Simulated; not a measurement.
# Mn2Pd4Sb2, a composed functional: a self-consistent calculation at fixed positions

Program: an electronic-structure code (development build), plane waves with its own PAW datasets. The cell is strained, with displaced atoms. It was generated, and needn't be a real material.

## Input

Lengths are in Å, energies in eV and positions fractional. Keys for the starting density, mixing and convergence are left out.

```yaml
crystal:
  lattice:
    - [-3.085599, -0.008656, 3.131635]
    - [3.151985, -0.058631, 3.198021]
    - [-0.049975, 6.330845, -0.067287]
  atoms:
    - { symbol: Mn, position: [0.980777, 0.06544, 0.041075] }
    - { symbol: Mn, position: [0.489581, 0.532165, 0.481851] }
    - { symbol: Pd, position: [0.92293, 0.472137, 0.245931] }
    - { symbol: Pd, position: [0.521409, 0.983745, 0.768311] }
    - { symbol: Pd, position: [0.017932, 0.495234, 0.77028] }
    - { symbol: Pd, position: [0.398451, 0.022786, 0.278856] }
    - { symbol: Sb, position: [0.959617, 0.944981, 0.519388] }
    - { symbol: Sb, position: [0.484203, 0.483602, 0.003794] }
kpoints:
  mp_grid: { grid: [4, 4, 3], shift: [0.5, 0.5, 0.5] }
magnetization:
  spin_polarized: false
scf:
  occupations: { method: gaussian, width: 0.0216 }
  lower_state_search: "off"
hamiltonian:
  pseudopotentials: { kind: paw }
  xc:
    exchange: { pbe: { weight: 1.0, kappa: 0.741, mu: 0.1597 } }
    correlation: lda
basis:
  ecutwfc: 420
```

## Result

- Free energy: -48692.5833 eV per cell, -6086.5729 eV per atom (its zero depends on the PAW datasets)
- Energy extrapolated to zero smearing: -48692.5805 eV per cell
- Valence electrons: 132
- k-points at the start of the run: 24
- Spin: not polarised

Electrons near each atom are the smooth valence density's integral over a sphere (radii in Å: Mn 1.40, Pd 1.40, Sb 1.40). The spheres may overlap, only waves up to 11 Å⁻¹ are summed, and the values aren't ionic charges.

| Atom | Electrons |
|---|---|
| Mn 1 | 14.76 |
| Mn 2 | 14.51 |
| Pd 3 | 17.74 |
| Pd 4 | 17.52 |
| Pd 5 | 17.52 |
| Pd 6 | 17.61 |
| Sb 7 | 13.38 |
| Sb 8 | 13.40 |

Long-wave Fourier components of the smooth valence density, as the integral over the cell of the density times exp(-iG·r), in electrons:

| h k l | d, Å | Re | Im |
|---|---|---|---|
| 0 0 1 | 6.329 | 1.13 | -3.72 |
| 0 1 0 | 4.489 | -1.41 | -3.39 |
| 1 0 0 | 4.396 | 0.85 | 0.84 |
| 0 1 -1 | 3.707 | 5.44 | -11.1 |
| 0 1 1 | 3.617 | -7.50 | -10.8 |
| 1 0 -1 | 3.617 | 6.98 | 1.57 |
| 1 0 1 | 3.604 | 3.09 | -1.23 |
| 0 0 2 | 3.165 | -9.04 | 4.00 |
| 1 1 0 | 3.164 | -6.89 | -9.39 |
| 1 -1 0 | 3.118 | -5.83 | -0.17 |
| 1 1 -1 | 2.854 | 14.5 | 3.15 |
| 1 -1 1 | 2.814 | -16.2 | -0.98 |
| 1 1 1 | 2.806 | -15.1 | -10.1 |
| 1 -1 -1 | 2.780 | 10.8 | 10.6 |

This state isn't known to be the ground state. Spin polarisation was switched off, and a magnetic state may lie much lower.
